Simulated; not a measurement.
# Ce4Au6, PBE: a self-consistent calculation at fixed positions

Program: an electronic-structure code (development build), plane waves with its own PAW datasets. The cell is a known structure type with other elements put in, at an estimated volume. It was generated, and needn't be a real material.

## Input

Lengths are in Å, energies in eV and positions fractional. Keys for the starting density, mixing and convergence are left out.

```yaml
crystal:
  lattice:
    - [3.55054909, 5.05272111, 0.0]
    - [3.55054909, -5.05272111, 0.0]
    - [0.0, 0.0, -7.33765394]
  atoms:
    - { symbol: Ce, position: [0.5735, 0.4265, 0.3256], spin: 1.0 }
    - { symbol: Ce, position: [0.4265, 0.5735, 0.8256], spin: 1.0 }
    - { symbol: Ce, position: [0.0987, 0.9013, 0.0452], spin: 1.0 }
    - { symbol: Ce, position: [0.9013, 0.0987, 0.5452], spin: 1.0 }
    - { symbol: Au, position: [0.7895, 0.2105, 0.0] }
    - { symbol: Au, position: [0.2105, 0.7895, 0.5] }
    - { symbol: Au, position: [0.0644, 0.397, 0.1651] }
    - { symbol: Au, position: [0.9356, 0.603, 0.6651] }
    - { symbol: Au, position: [0.603, 0.9356, 0.1651] }
    - { symbol: Au, position: [0.397, 0.0644, 0.6651] }
kpoints:
  mp_grid: { grid: [3, 3, 3], shift: [0.0, 0.0, 0.0] }
magnetization:
  spin_polarized: true
scf:
  occupations: { method: fermi_dirac, width: 0.0105 }
hamiltonian:
  pseudopotentials: { kind: paw }
  xc: pbe
basis:
  ecutwfc: 420
```

## Result

- Free energy: -105188.7380 eV per cell, -10518.8738 eV per atom (its zero depends on the PAW datasets)
- Energy extrapolated to zero smearing: -105188.7341 eV per cell
- Valence electrons: 162
- k-points at the start of the run: 14 (the crystal's symmetry wasn't imposed)
- Spin: collinear
- Total spin moment of the cell: about 5.8 μB

Electrons near each atom are the smooth valence density's integral over a sphere (radii in Å: Ce 1.40, Au 1.40). The spheres may overlap, only waves up to 11 Å⁻¹ are summed, and the values aren't ionic charges. The spin moments are the program's own, from other spheres that don't overlap.

| Atom | Electrons | Spin moment, μB |
|---|---|---|
| Ce 1 | 9.26 | 1.15 |
| Ce 2 | 9.26 | 1.15 |
| Ce 3 | 9.27 | 1.13 |
| Ce 4 | 9.27 | 1.13 |
| Au 5 | 19.02 | 0.03 |
| Au 6 | 19.02 | 0.03 |
| Au 7 | 18.45 | 0.00 |
| Au 8 | 18.45 | 0.01 |
| Au 9 | 18.45 | 0.01 |
| Au 10 | 18.45 | 0.00 |

Long-wave Fourier components of the smooth valence density, as its integral over the cell times exp(-iG·r), in electrons:

| h k l | d, Å | Re | Im |
|---|---|---|---|
| 0 1 0 | 5.810 | 10.6 | 0.00 |
| 1 0 0 | 5.810 | 10.6 | 0.00 |
| 1 -1 0 | 5.053 | -44.2 | 0.00 |
| 0 1 1 | 4.555 | -8.93 | -21.2 |
| 0 1 -1 | 4.555 | 8.94 | -21.2 |
| 1 0 1 | 4.555 | 8.93 | 21.2 |
| 1 0 -1 | 4.555 | -8.94 | 21.2 |
| 1 -1 1 | 4.162 | 30.2 | 32.2 |
| 1 -1 -1 | 4.162 | -30.2 | 32.2 |
| 0 0 2 | 3.669 | 3.97 | -44.3 |
| 1 1 0 | 3.550 | -1.83 | -0.02 |
| 0 1 2 | 3.102 | 16.2 | -13.8 |
| 0 1 -2 | 3.102 | 16.2 | 13.7 |
| 1 0 2 | 3.102 | 16.2 | -13.8 |

This state isn't known to be the ground state. An open f shell has many self-consistent states, and a run often ends in a higher one.
